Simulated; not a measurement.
# Be8, PBE: a self-consistent calculation at fixed positions

Program: an electronic-structure code (development build), plane waves with its own PAW datasets. The cell is strained, with displaced atoms. It was generated, and needn't be a real material.

## Input

Lengths are in Å, energies in eV and positions fractional. Keys for the starting density, mixing and convergence are left out.

```yaml
crystal:
  lattice:
    - [3.472459, 1.94464, -0.063893]
    - [-2.366861, 3.979154, -0.039645]
    - [-0.034341, -0.055498, 3.714352]
  atoms:
    - { symbol: Be, position: [0.169742, 0.242545, 0.266297] }
    - { symbol: Be, position: [0.173798, 0.747988, 0.240164] }
    - { symbol: Be, position: [0.675009, 0.974125, 0.241915] }
    - { symbol: Be, position: [0.656332, 0.508012, 0.242729] }
    - { symbol: Be, position: [0.34031, 0.996125, 0.755238] }
    - { symbol: Be, position: [0.337633, 0.504999, 0.747426] }
    - { symbol: Be, position: [0.804775, 0.260416, 0.760141] }
    - { symbol: Be, position: [0.82562, 0.749833, 0.738188] }
kpoints:
  mp_grid: { grid: [5, 4, 5], shift: [0.0, 0.5, 0.0] }
magnetization:
  spin_polarized: false
scf:
  occupations: { method: fermi_dirac, width: 0.0131 }
  lower_state_search: "off"
hamiltonian:
  pseudopotentials: { kind: paw }
  xc: pbe
basis:
  ecutwfc: 420
```

## Result

- Free energy: -741.6592 eV per cell, -92.7074 eV per atom (its zero depends on the PAW datasets)
- Energy extrapolated to zero smearing: -741.6591 eV per cell
- Valence electrons: 16
- k-points at the start of the run: 50
- Spin: not polarised

Electrons near each atom are the smooth valence density's integral over a sphere (radii in Å: Be 1.31). The spheres may overlap, only waves up to 11 Å⁻¹ are summed, and the values aren't ionic charges.

| Atom | Electrons |
|---|---|
| Be 1 | 2.13 |
| Be 2 | 2.25 |
| Be 3 | 2.25 |
| Be 4 | 2.27 |
| Be 5 | 2.22 |
| Be 6 | 2.26 |
| Be 7 | 2.17 |
| Be 8 | 2.25 |

Long-wave Fourier components of the smooth valence density, as its integral over the cell times exp(-iG·r), in electrons:

| h k l | d, Å | Re | Im |
|---|---|---|---|
| 0 1 0 | 4.628 | -0.06 | 0.36 |
| 1 0 0 | 3.977 | -0.38 | 0.11 |
| 0 0 1 | 3.712 | 0.07 | 0.00 |
| 1 -1 0 | 3.057 | 0.12 | -0.01 |
| 1 1 0 | 2.978 | 0.01 | -0.03 |
| 0 1 -1 | 2.921 | -0.09 | 0.09 |
| 0 1 1 | 2.871 | 0.14 | -0.04 |
| 1 0 -1 | 2.758 | 0.04 | 0.18 |
| 1 0 1 | 2.672 | -0.13 | -0.05 |
| 1 -1 -1 | 2.375 | -0.19 | 0.10 |
| 1 1 -1 | 2.364 | 0.13 | -0.03 |
| 1 -1 1 | 2.345 | -0.02 | -0.13 |
| 0 2 0 | 2.314 | 0.02 | 0.06 |
| 1 1 1 | 2.284 | 0.03 | 0.01 |

This state isn't known to be the ground state.
